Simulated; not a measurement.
# Yb4In2Ge4, PBE: a self-consistent calculation at fixed positions

Program: an electronic-structure code (development build), plane waves with its own PAW datasets. The cell is strained, with displaced atoms. It was generated, and needn't be a real material.

## Input

Lengths are in Å, energies in eV and positions fractional. Keys for the starting density, mixing and convergence are left out.

```yaml
crystal:
  lattice:
    - [7.220845, 0.01769, 0.008568]
    - [0.01769, 7.259833, -0.116773]
    - [0.005121, -0.069796, 4.309056]
  atoms:
    - { symbol: Yb, position: [0.173544, 0.6876, 0.522636] }
    - { symbol: Yb, position: [0.327969, 0.168596, 0.488715] }
    - { symbol: Yb, position: [0.811293, 0.330495, 0.49247] }
    - { symbol: Yb, position: [0.684805, 0.829477, 0.506857] }
    - { symbol: In, position: [0.003963, 0.008981, 0.999255] }
    - { symbol: In, position: [0.510027, 0.502555, 0.995809] }
    - { symbol: Ge, position: [0.377576, 0.870335, 0.992657] }
    - { symbol: Ge, position: [0.120193, 0.370108, 0.980451] }
    - { symbol: Ge, position: [0.606892, 0.131958, 0.986432] }
    - { symbol: Ge, position: [0.872637, 0.618702, 0.011833] }
kpoints:
  mp_grid: { grid: [3, 3, 4], shift: [0.5, 0.0, 0.0] }
magnetization:
  spin_polarized: false
scf:
  occupations: { method: fermi_dirac }
  lower_state_search: "off"
hamiltonian:
  pseudopotentials: { kind: paw }
  xc: pbe
basis:
  ecutwfc: 420
```

## Result

- Free energy: -83561.4178 eV per cell, -8356.1418 eV per atom (its zero depends on the PAW datasets)
- Energy extrapolated to zero smearing: -83561.1919 eV per cell
- Valence electrons: 178
- k-points at the start of the run: 19
- Spin: not polarised

Electrons near each atom are the smooth valence density's integral over a sphere (radii in Å: Yb 1.40, In 1.40, Ge 1.40). The spheres may overlap, only waves up to 11 Å⁻¹ are summed, and the values aren't ionic charges.

| Atom | Electrons |
|---|---|
| Yb 1 | 22.08 |
| Yb 2 | 22.07 |
| Yb 3 | 22.08 |
| Yb 4 | 22.06 |
| In 5 | 11.46 |
| In 6 | 11.47 |
| Ge 7 | 13.11 |
| Ge 8 | 13.04 |
| Ge 9 | 13.11 |
| Ge 10 | 13.09 |

Long-wave Fourier components of the smooth valence density, as its integral over the cell times exp(-iG·r), in electrons:

| h k l | d, Å | Re | Im |
|---|---|---|---|
| 0 1 0 | 7.257 | 1.49 | -0.03 |
| 1 0 0 | 7.221 | -1.66 | 1.56 |
| 1 1 0 | 5.131 | -18.8 | -1.96 |
| 1 -1 0 | 5.106 | -20.5 | -6.92 |
| 0 0 1 | 4.307 | -12.6 | 3.68 |
| 0 1 -1 | 3.758 | 0.68 | -1.46 |
| 1 0 1 | 3.703 | 2.29 | -1.33 |
| 1 0 -1 | 3.695 | -2.70 | -1.94 |
| 0 1 1 | 3.653 | -5.65 | -2.18 |
| 0 2 0 | 3.628 | -25.7 | 1.10 |
| 2 0 0 | 3.610 | -25.3 | -1.66 |
| 1 1 -1 | 3.334 | 11.1 | -4.67 |
| 1 -1 1 | 3.333 | 6.82 | 0.29 |
| 1 1 1 | 3.265 | 5.01 | -2.10 |

This state isn't known to be the ground state.
